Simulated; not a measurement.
# Pd4Sb4Te4, PBE: a self-consistent calculation at fixed positions

Program: an electronic-structure code (development build), plane waves with its own PAW datasets. The cell is strained, with displaced atoms. It was generated, and needn't be a real material.

## Input

Lengths are in Å, energies in eV and positions fractional. Keys for the starting density, mixing and convergence are left out.

```yaml
crystal:
  lattice:
    - [6.555667, 0.000558, 0.001286]
    - [0.000558, 6.562307, 0.009715]
    - [0.001286, 0.009715, 6.561249]
  atoms:
    - { symbol: Pd, position: [0.999788, 0.978605, 0.028257] }
    - { symbol: Pd, position: [0.501161, 0.013941, 0.495938] }
    - { symbol: Pd, position: [0.502514, 0.501621, 0.968122] }
    - { symbol: Pd, position: [0.05215, 0.523848, 0.506777] }
    - { symbol: Sb, position: [0.649164, 0.628439, 0.628722] }
    - { symbol: Sb, position: [0.849949, 0.380538, 0.124017] }
    - { symbol: Sb, position: [0.095706, 0.893363, 0.384747] }
    - { symbol: Sb, position: [0.394472, 0.0565, 0.882909] }
    - { symbol: Te, position: [0.389885, 0.388492, 0.376582] }
    - { symbol: Te, position: [0.169553, 0.640114, 0.858613] }
    - { symbol: Te, position: [0.864261, 0.163061, 0.647932] }
    - { symbol: Te, position: [0.597864, 0.868155, 0.162629] }
kpoints:
  mp_grid: { grid: [3, 3, 3], shift: [0.5, 0.0, 0.0] }
magnetization:
  spin_polarized: false
scf:
  occupations: { method: gaussian, width: 0.0822 }
  lower_state_search: "off"
hamiltonian:
  pseudopotentials: { kind: paw }
  xc: pbe
basis:
  ecutwfc: 420
```

## Result

- Free energy: -81750.9765 eV per cell, -6812.5814 eV per atom (its zero depends on the PAW datasets)
- Energy extrapolated to zero smearing: -81750.9657 eV per cell
- Valence electrons: 196
- k-points at the start of the run: 14
- Spin: not polarised

Electrons near each atom are the smooth valence density's integral over a sphere (radii in Å: Pd 1.40, Sb 1.40, Te 1.40). The spheres may overlap, only waves up to 11 Å⁻¹ are summed, and the values aren't ionic charges.

| Atom | Electrons |
|---|---|
| Pd 1 | 17.37 |
| Pd 2 | 17.49 |
| Pd 3 | 17.52 |
| Pd 4 | 17.50 |
| Sb 5 | 13.08 |
| Sb 6 | 12.97 |
| Sb 7 | 13.14 |
| Sb 8 | 13.14 |
| Te 9 | 14.16 |
| Te 10 | 14.22 |
| Te 11 | 14.08 |
| Te 12 | 14.27 |

Long-wave Fourier components of the smooth valence density, as its integral over the cell times exp(-iG·r), in electrons:

| h k l | d, Å | Re | Im |
|---|---|---|---|
| 0 1 0 | 6.562 | 1.01 | 7.55 |
| 0 0 1 | 6.561 | -2.60 | 1.37 |
| 1 0 0 | 6.556 | -6.63 | -1.74 |
| 0 1 1 | 4.647 | 2.19 | -2.41 |
| 1 0 1 | 4.638 | -1.09 | 1.35 |
| 1 1 0 | 4.638 | 8.37 | 3.17 |
| 1 -1 0 | 4.638 | -7.49 | 0.97 |
| 1 0 -1 | 4.637 | -4.96 | 2.06 |
| 0 1 -1 | 4.633 | 3.52 | 10.8 |
| 1 1 1 | 3.792 | 30.0 | -6.36 |
| 1 -1 -1 | 3.790 | 21.3 | 6.71 |
| 1 -1 1 | 3.784 | 16.8 | -10.7 |
| 1 1 -1 | 3.783 | 25.8 | -14.8 |
| 0 2 0 | 3.281 | 52.4 | 1.30 |

This state isn't known to be the ground state.
